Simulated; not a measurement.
# MgLiGeAu, BLYP: a self-consistent calculation at fixed positions

Program: an electronic-structure code (development build), plane waves with its own PAW datasets. The cell is a known structure type with other elements put in, then strained and with its atoms displaced. It was generated, and needn't be a real material.

## Input

Lengths are in Å, energies in eV and positions fractional. Keys for the starting density, mixing and convergence are left out.

```yaml
crystal:
  lattice:
    - [-0.064537, 3.167512, 3.105752]
    - [3.029373, 0.03995, 3.001265]
    - [3.158853, 3.192504, -0.08953]
  atoms:
    - { symbol: Mg, position: [0.480075, 0.492859, 0.519095] }
    - { symbol: Li, position: [0.76485, 0.766384, 0.724959] }
    - { symbol: Ge, position: [0.020451, 0.994426, 0.002791] }
    - { symbol: Au, position: [0.250999, 0.237951, 0.259318] }
kpoints:
  mp_grid: { grid: [5, 5, 5], shift: [0.0, 0.5, 0.0] }
magnetization:
  spin_polarized: false
scf:
  occupations: { method: fermi_dirac }
  lower_state_search: "off"
hamiltonian:
  pseudopotentials: { kind: paw }
  xc: blyp
basis:
  ecutwfc: 420
```

## Result

- Free energy: -19614.0330 eV per cell, -4903.5083 eV per atom (its zero depends on the PAW datasets)
- Energy extrapolated to zero smearing: -19614.0219 eV per cell
- Valence electrons: 46
- k-points at the start of the run: 63
- Spin: not polarised

Electrons near each atom are the smooth valence density's integral over a sphere (radii in Å: Mg 1.40, Li 1.40, Ge 1.40, Au 1.40). The spheres may overlap, only waves up to 11 Å⁻¹ are summed, and the values aren't ionic charges.

| Atom | Electrons |
|---|---|
| Mg 1 | 9.19 |
| Li 2 | 2.90 |
| Ge 3 | 13.08 |
| Au 4 | 18.10 |

Long-wave Fourier components of the smooth valence density, as its integral over the cell times exp(-iG·r), in electrons:

| h k l | d, Å | Re | Im |
|---|---|---|---|
| 0 0 1 | 3.705 | 2.00 | -10.9 |
| 1 0 0 | 3.667 | 3.13 | -14.0 |
| 1 1 1 | 3.565 | 2.73 | 9.81 |
| 0 1 0 | 3.505 | 4.19 | -11.2 |
| 1 0 1 | 3.159 | 3.04 | -0.71 |
| 0 1 1 | 3.121 | 3.12 | -0.69 |
| 1 1 0 | 3.094 | 3.08 | -0.17 |
| 1 0 -1 | 2.269 | 24.0 | 0.68 |
| 1 1 2 | 2.244 | 23.9 | -1.65 |
| 2 1 1 | 2.217 | 23.4 | -0.95 |
| 0 1 -1 | 2.204 | 23.4 | 2.10 |
| 1 -1 0 | 2.198 | 23.4 | -1.43 |
| 1 2 1 | 2.132 | 22.7 | 0.45 |
| 0 1 2 | 1.926 | 2.13 | 6.16 |

This state isn't known to be the ground state.
